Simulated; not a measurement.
# O6RuSr2Ho, PBE: a self-consistent calculation at fixed positions

Program: an electronic-structure code (development build), plane waves with its own PAW datasets. The cell is a known structure type with other elements put in, then strained and with its atoms displaced. It was generated, and needn't be a real material.

## Input

Lengths are in Å, energies in eV and positions fractional. Keys for the starting density, mixing and convergence are left out.

```yaml
crystal:
  lattice:
    - [-0.017201, 4.028902, 4.021577]
    - [4.020387, 0.018679, 3.985697]
    - [4.049081, 4.021716, -0.010015]
  atoms:
    - { symbol: O, position: [0.764639, 0.233668, 0.229955] }
    - { symbol: O, position: [0.231481, 0.769958, 0.22848] }
    - { symbol: O, position: [0.239343, 0.774132, 0.755359] }
    - { symbol: O, position: [0.759537, 0.224466, 0.771679] }
    - { symbol: O, position: [0.240903, 0.227701, 0.768742] }
    - { symbol: O, position: [0.76599, 0.765188, 0.228832] }
    - { symbol: Ru, position: [0.997719, 0.993977, 0.006021] }
    - { symbol: Sr, position: [0.252125, 0.249526, 0.255981] }
    - { symbol: Sr, position: [0.756414, 0.751663, 0.74412] }
    - { symbol: Ho, position: [0.513072, 0.505962, 0.488721] }
kpoints:
  mp_grid: { grid: [4, 4, 4], shift: [0.0, 0.5, 0.5] }
magnetization:
  spin_polarized: false
scf:
  occupations: { method: fermi_dirac }
  lower_state_search: "off"
hamiltonian:
  pseudopotentials: { kind: paw }
  xc: pbe
basis:
  ecutwfc: 420
```

## Result

- Free energy: -27696.4053 eV per cell, -2769.6405 eV per atom (its zero depends on the PAW datasets)
- Energy extrapolated to zero smearing: -27696.0885 eV per cell
- Valence electrons: 93
- k-points at the start of the run: 32
- Spin: not polarised

Electrons near each atom are the smooth valence density's integral over a sphere (radii in Å: O 0.95, Ru 1.40, Sr 1.40, Ho 1.40). The spheres may overlap, only waves up to 11 Å⁻¹ are summed, and the values aren't ionic charges.

| Atom | Electrons |
|---|---|
| O 1 | 5.75 |
| O 2 | 5.77 |
| O 3 | 5.73 |
| O 4 | 5.74 |
| O 5 | 5.71 |
| O 6 | 5.80 |
| Ru 7 | 16.72 |
| Sr 8 | 8.01 |
| Sr 9 | 8.00 |
| Ho 10 | 19.55 |

Long-wave Fourier components of the smooth valence density, as the integral over the cell of the density times exp(-iG·r), in electrons:

| h k l | d, Å | Re | Im |
|---|---|---|---|
| 1 0 0 | 4.668 | -1.65 | 1.54 |
| 0 0 1 | 4.657 | -1.34 | -1.56 |
| 1 1 1 | 4.642 | -1.28 | 1.05 |
| 0 1 0 | 4.613 | -0.27 | 1.09 |
| 0 1 1 | 4.043 | 25.9 | 0.86 |
| 1 0 1 | 4.016 | 25.9 | -0.19 |
| 1 1 0 | 4.008 | 25.7 | -0.84 |
| 1 0 -1 | 2.863 | 22.2 | -0.75 |
| 1 1 2 | 2.853 | 22.4 | -0.91 |
| 2 1 1 | 2.846 | 22.1 | -2.51 |
| 1 -1 0 | 2.845 | 22.4 | -1.57 |
| 1 2 1 | 2.830 | 22.2 | -0.55 |
| 0 1 -1 | 2.828 | 22.3 | -1.66 |
| 0 1 2 | 2.443 | -3.53 | -1.61 |

This state isn't known to be the ground state. Spin polarisation was switched off, and a magnetic state may lie much lower.
